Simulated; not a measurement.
# SbBO4, r2SCAN: a self-consistent calculation at fixed positions

Program: an electronic-structure code (development build), plane waves with its own PAW datasets. The cell is a known structure type with other elements put in, then strained and with its atoms displaced. It was generated, and needn't be a real material.

## Input

Lengths are in Å, energies in eV and positions fractional. Keys for the starting density, mixing and convergence are left out.

```yaml
crystal:
  lattice:
    - [0.010431, 4.601897, -0.117196]
    - [4.657571, 0.010431, -0.021493]
    - [2.350384, 2.395494, -3.682143]
  atoms:
    - { symbol: Sb, position: [0.997992, 0.997033, 0.996149] }
    - { symbol: B, position: [0.745776, 0.249668, 0.491188] }
    - { symbol: O, position: [0.40631, 0.297854, 0.70517] }
    - { symbol: O, position: [0.709313, 0.129285, 0.271458] }
    - { symbol: O, position: [0.888658, 0.982614, 0.705942] }
    - { symbol: O, position: [0.015036, 0.600404, 0.282574] }
kpoints:
  mp_grid: { grid: [5, 5, 5], shift: [0.5, 0.5, 0.5] }
magnetization:
  spin_polarized: false
scf:
  occupations: { method: cold, width: 0.1322 }
  lower_state_search: "off"
hamiltonian:
  pseudopotentials: { kind: paw }
  xc: r2scan
basis:
  ecutwfc: 500
```

## Result

- Free energy: -8928.1233 eV per cell, -1488.0205 eV per atom (its zero depends on the PAW datasets)
- Energy extrapolated to zero smearing: -8928.1233 eV per cell
- Valence electrons: 42
- k-points at the start of the run: 63
- Spin: not polarised

Electrons near each atom are the smooth valence density's integral over a sphere (radii in Å: Sb 1.40, B 1.15, O 0.95). The spheres may overlap, only waves up to 11 Å⁻¹ are summed, and the values aren't ionic charges.

| Atom | Electrons |
|---|---|
| Sb 1 | 15.37 |
| B 2 | 4.24 |
| O 3 | 6.04 |
| O 4 | 5.99 |
| O 5 | 5.90 |
| O 6 | 5.96 |

Long-wave Fourier components of the smooth valence density, as its integral over the cell times exp(-iG·r), in electrons:

| h k l | d, Å | Re | Im |
|---|---|---|---|
| 1 0 1 | 3.969 | 13.7 | -5.92 |
| 0 1 1 | 3.930 | 13.0 | 7.11 |
| 0 1 0 | 3.898 | 13.2 | -6.37 |
| 1 0 0 | 3.793 | 13.5 | 6.49 |
| 0 0 1 | 3.609 | 4.01 | -0.07 |
| 1 1 1 | 3.279 | 7.35 | -0.14 |
| 1 -1 0 | 3.265 | 7.47 | -0.60 |
| 1 1 2 | 2.479 | 9.07 | -12.1 |
| 1 -1 1 | 2.457 | 7.72 | 13.3 |
| 1 -1 -1 | 2.387 | 7.09 | -12.4 |
| 1 1 0 | 2.378 | 8.51 | 12.4 |
| 0 2 1 | 2.329 | -2.47 | 0.50 |
| 2 0 1 | 2.299 | -2.32 | 0.48 |
| 1 0 2 | 2.177 | 3.73 | -1.07 |

This state isn't known to be the ground state.
